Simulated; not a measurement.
# NiCoS4Cr2, PBE with spin-orbit coupling: a self-consistent calculation at fixed positions

Program: an electronic-structure code (development build), plane waves with its own PAW datasets. The cell is a known structure type with other elements put in, at an estimated volume. It was generated, and needn't be a real material.

## Input

Lengths are in Å, energies in eV and positions fractional. Keys for the starting density, mixing and convergence are left out.

```yaml
crystal:
  lattice:
    - [0.0, 5.185224, 0.0]
    - [5.185224, 0.0, 0.0]
    - [2.592612, 2.592612, -5.184167]
  atoms:
    - { symbol: Ni, position: [0.5, 0.5, 0.0], spin: 2, spin_axis: [0.4083, 0.4083, -0.81644] }
    - { symbol: Co, position: [0.0, 0.0, 0.0], spin: -3, spin_axis: [0.4083, 0.4083, -0.81644] }
    - { symbol: S, position: [0.3753, 0.3753, 0.7336] }
    - { symbol: S, position: [0.6247, 0.1089, 0.2664] }
    - { symbol: S, position: [0.8911, 0.8911, 0.7336] }
    - { symbol: S, position: [0.1089, 0.6247, 0.2664] }
    - { symbol: Cr, position: [0.75, 0.25, 0.5], spin: 3, spin_axis: [0.4083, 0.4083, -0.81644] }
    - { symbol: Cr, position: [0.25, 0.75, 0.5], spin: -3, spin_axis: [0.4083, 0.4083, -0.81644] }
kpoints:
  mp_grid: { grid: [4, 4, 4], shift: [0.0, 0.0, 0.5] }
magnetization:
  noncollinear: true
  spin_orbit: true
scf:
  occupations: { method: gaussian, width: 0.029 }
hamiltonian:
  pseudopotentials: { kind: paw_fr }
  xc: pbe
basis:
  ecutwfc: 420
```

## Result

- Free energy: -21333.3138 eV per cell, -2666.6642 eV per atom (its zero depends on the PAW datasets)
- Energy extrapolated to zero smearing: -21333.3120 eV per cell
- Valence electrons: 87
- k-points at the start of the run: 64
- Spin: spinor wavefunctions
- Total spin moment of the cell: about (0.0, 0.0, -3.0) μB

Electrons near each atom are the smooth valence density's integral over a sphere (radii in Å: Ni 1.38, Co 1.39, S 1.32, Cr 1.40). The spheres may overlap, only waves up to 11 Å⁻¹ are summed, and the values aren't ionic charges. The spin moments are the program's own, under a smooth weight round each atom that overlaps its neighbours', so an atom can show some of a neighbour's spin and they needn't add up to the total.

| Atom | Electrons | Spin moment (x, y, z), μB |
|---|---|---|
| Ni 1 | 17.51 | 0.00, 0.00, 0.56 |
| Co 2 | 16.77 | -0.01, 0.00, 1.53 |
| S 3 | 5.66 | 0.00, 0.00, -0.01 |
| S 4 | 5.66 | 0.00, 0.00, -0.01 |
| S 5 | 5.66 | 0.00, 0.00, -0.01 |
| S 6 | 5.66 | 0.00, 0.00, -0.01 |
| Cr 7 | 13.79 | 0.02, 0.00, -2.34 |
| Cr 8 | 13.79 | 0.02, 0.00, -2.34 |

Long-wave Fourier components of the smooth valence density, as its integral over the cell times exp(-iG·r), in electrons:

| h k l | d, Å | Re | Im |
|---|---|---|---|
| 0 0 1 | 5.184 | 5.53 | 0.00 |
| 0 1 0 | 4.638 | -0.48 | 0.00 |
| 0 1 1 | 4.638 | -0.48 | 0.00 |
| 1 0 0 | 4.638 | -0.48 | 0.00 |
| 1 0 1 | 4.638 | -0.48 | 0.00 |
| 1 1 1 | 3.667 | 7.56 | 0.00 |
| 1 -1 0 | 3.667 | 7.56 | 0.00 |
| 1 1 0 | 2.994 | 44.8 | 10.4 |
| 1 1 2 | 2.994 | 44.8 | -10.4 |
| 1 -1 1 | 2.994 | 44.8 | 10.4 |
| 1 -1 -1 | 2.994 | 44.8 | -10.4 |
| 0 1 2 | 2.876 | -1.41 | 0.00 |
| 0 1 -1 | 2.876 | -1.41 | 0.00 |
| 1 0 2 | 2.876 | -1.41 | 0.00 |

This state isn't known to be the ground state.
